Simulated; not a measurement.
# K4Cu4O4, PBE +U: a self-consistent calculation at fixed positions

Program: an electronic-structure code (development build), plane waves with its own PAW datasets. The cell matches entry 1535585 of the Crystallography Open Database, at 0.980 times its volume per atom.

## Input

Lengths are in Å, energies in eV and positions fractional. Keys for the starting density, mixing and convergence are left out.

```yaml
crystal:
  lattice:
    - [-4.64430716, 4.64430716, 2.70214235]
    - [4.64430716, -4.64430716, 2.70214235]
    - [4.64430716, 4.64430716, -2.70214235]
  atoms:
    - { symbol: K, position: [0.7484, 0.9354, 0.187] }
    - { symbol: K, position: [0.0646, 0.2516, 0.813] }
    - { symbol: K, position: [0.7484, 0.5614, 0.813] }
    - { symbol: K, position: [0.4386, 0.2516, 0.187] }
    - { symbol: Cu, position: [0.1103, 0.6103, 0.2206], spin: 1.0 }
    - { symbol: Cu, position: [0.3897, 0.6103, 0.5], spin: 1.0 }
    - { symbol: Cu, position: [0.3897, 0.8897, 0.7794], spin: 1.0 }
    - { symbol: Cu, position: [0.1103, 0.8897, 0.5], spin: 1.0 }
    - { symbol: O, position: [0.2258, 0.0038, 0.778] }
    - { symbol: O, position: [0.9962, 0.7742, 0.222] }
    - { symbol: O, position: [0.2258, 0.4478, 0.222] }
    - { symbol: O, position: [0.5522, 0.7742, 0.778] }
kpoints:
  mp_grid: { grid: [4, 4, 3], shift: [0.0, 0.0, 0.0] }
magnetization:
  spin_polarized: true
scf:
  occupations: { method: fermi_dirac, width: 0.0126 }
  lower_state_search: "off"
hamiltonian:
  pseudopotentials: { kind: paw }
  xc: pbe
  hubbard:
    projectors: all-electron-ortho-atomic
    sites: [{ species: Cu, l: d, u_eff: 2.17 }]
basis:
  ecutwfc: 420
```

## Result

- Free energy: -34922.1003 eV per cell, -2910.1750 eV per atom (its zero depends on the PAW datasets)
- Energy extrapolated to zero smearing: -34922.1003 eV per cell
- Valence electrons: 136
- k-points at the start of the run: 17
- Spin: collinear, with every site's spin moment under 0.01 μB

Electrons near each atom are the smooth valence density's integral over a sphere (radii in Å: K 1.40, Cu 1.40, O 0.95). The spheres may overlap, only waves up to 11 Å⁻¹ are summed, and the values aren't ionic charges.

| Atom | Electrons |
|---|---|
| K 1 | 7.85 |
| K 2 | 7.85 |
| K 3 | 7.85 |
| K 4 | 7.85 |
| Cu 5 | 19.16 |
| Cu 6 | 19.16 |
| Cu 7 | 19.16 |
| Cu 8 | 19.16 |
| O 9 | 5.67 |
| O 10 | 5.67 |
| O 11 | 5.67 |
| O 12 | 5.67 |

Long-wave Fourier components of the smooth valence density, as its integral over the cell times exp(-iG·r), in electrons:

| h k l | d, Å | Re | Im |
|---|---|---|---|
| 1 -1 0 | 6.568 | -13.1 | 0.00 |
| 0 0 1 | 6.568 | -13.1 | 0.00 |
| 0 1 0 | 4.671 | 1.78 | 43.6 |
| 0 1 -1 | 4.671 | 1.78 | -43.6 |
| 1 0 0 | 4.671 | 1.78 | -43.6 |
| 1 0 -1 | 4.671 | 1.78 | 43.6 |
| 1 -1 1 | 4.644 | -7.70 | 0.00 |
| 1 -1 -1 | 4.644 | -7.70 | 0.00 |
| 0 1 1 | 3.293 | -1.06 | 5.66 |
| 0 1 -2 | 3.293 | -1.06 | -5.66 |
| 1 0 1 | 3.293 | -1.06 | -5.66 |
| 1 0 -2 | 3.293 | -1.06 | 5.66 |
| 1 -2 0 | 3.293 | -1.06 | -5.66 |
| 1 -2 1 | 3.293 | -1.06 | 5.66 |

This state isn't known to be the ground state.
